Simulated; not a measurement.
# OsCo, a composed functional: a self-consistent calculation at fixed positions

Program: an electronic-structure code (development build), plane waves with its own PAW datasets. The cell is a known structure type with other elements put in, then strained and with its atoms displaced. It was generated, and needn't be a real material.

## Input

Lengths are in Å, energies in eV and positions fractional. Keys for the starting density, mixing and convergence are left out.

```yaml
crystal:
  lattice:
    - [2.985293, -0.022998, -0.00306]
    - [-0.022998, 2.951925, -0.005846]
    - [-0.00306, -0.005846, 2.946029]
  atoms:
    - { symbol: Os, position: [0.557599, 0.448775, 0.523435] }
    - { symbol: Co, position: [0.988622, 0.975903, 0.041298] }
kpoints:
  mp_grid: { grid: [4, 4, 4], shift: [0, 0, 0] }
magnetization:
  spin_polarized: false
scf:
  occupations: { method: gaussian, width: 0.0225 }
hamiltonian:
  pseudopotentials: { kind: paw }
  xc:
    exchange: hjs_pbesol
    correlation: pbesol
    exx: { coeff: 0.333, omega: 0.228 }
basis:
  ecutwfc: 420
```

## Result

The hybrid ran on the mesh above. Its free energy and density were then corrected to a 6×6×6 mesh, by adding the change that a PBEsol run showed between the two meshes.

- Free energy: -16399.5173 eV per cell, -8199.7586 eV per atom (its zero depends on the PAW datasets)
- Valence electrons: 33
- k-points at the start of the run: 36
- Spin: not polarised

Electrons near each atom are the smooth valence density's integral over a sphere (radii in Å: Os 1.40, Co 1.39). The spheres may overlap, only waves up to 11 Å⁻¹ are summed, and the values aren't ionic charges.

| Atom | Electrons |
|---|---|
| Os 1 | 14.96 |
| Co 2 | 17.29 |

Long-wave Fourier components of the smooth valence density, as its integral over the cell times exp(-iG·r), in electrons:

| h k l | d, Å | Re | Im |
|---|---|---|---|
| 1 0 0 | 2.985 | 4.19 | 4.15 |
| 0 1 0 | 2.952 | 3.99 | -0.94 |
| 0 0 1 | 2.946 | 3.34 | -1.94 |
| 1 -1 0 | 2.115 | 14.3 | -4.30 |
| 1 0 -1 | 2.099 | 14.8 | 2.09 |
| 1 0 1 | 2.095 | 14.5 | -4.51 |
| 0 1 -1 | 2.089 | 13.9 | 6.41 |
| 1 1 0 | 2.083 | 15.0 | 1.98 |
| 0 1 1 | 2.081 | 15.2 | -0.14 |
| 1 -1 1 | 1.719 | 5.32 | -0.04 |
| 1 -1 -1 | 1.717 | 4.98 | 3.34 |
| 1 1 -1 | 1.704 | 3.68 | 3.41 |
| 1 1 1 | 1.697 | 4.65 | 0.35 |
| 2 0 0 | 1.492 | 8.87 | -0.66 |

This state isn't known to be the ground state.
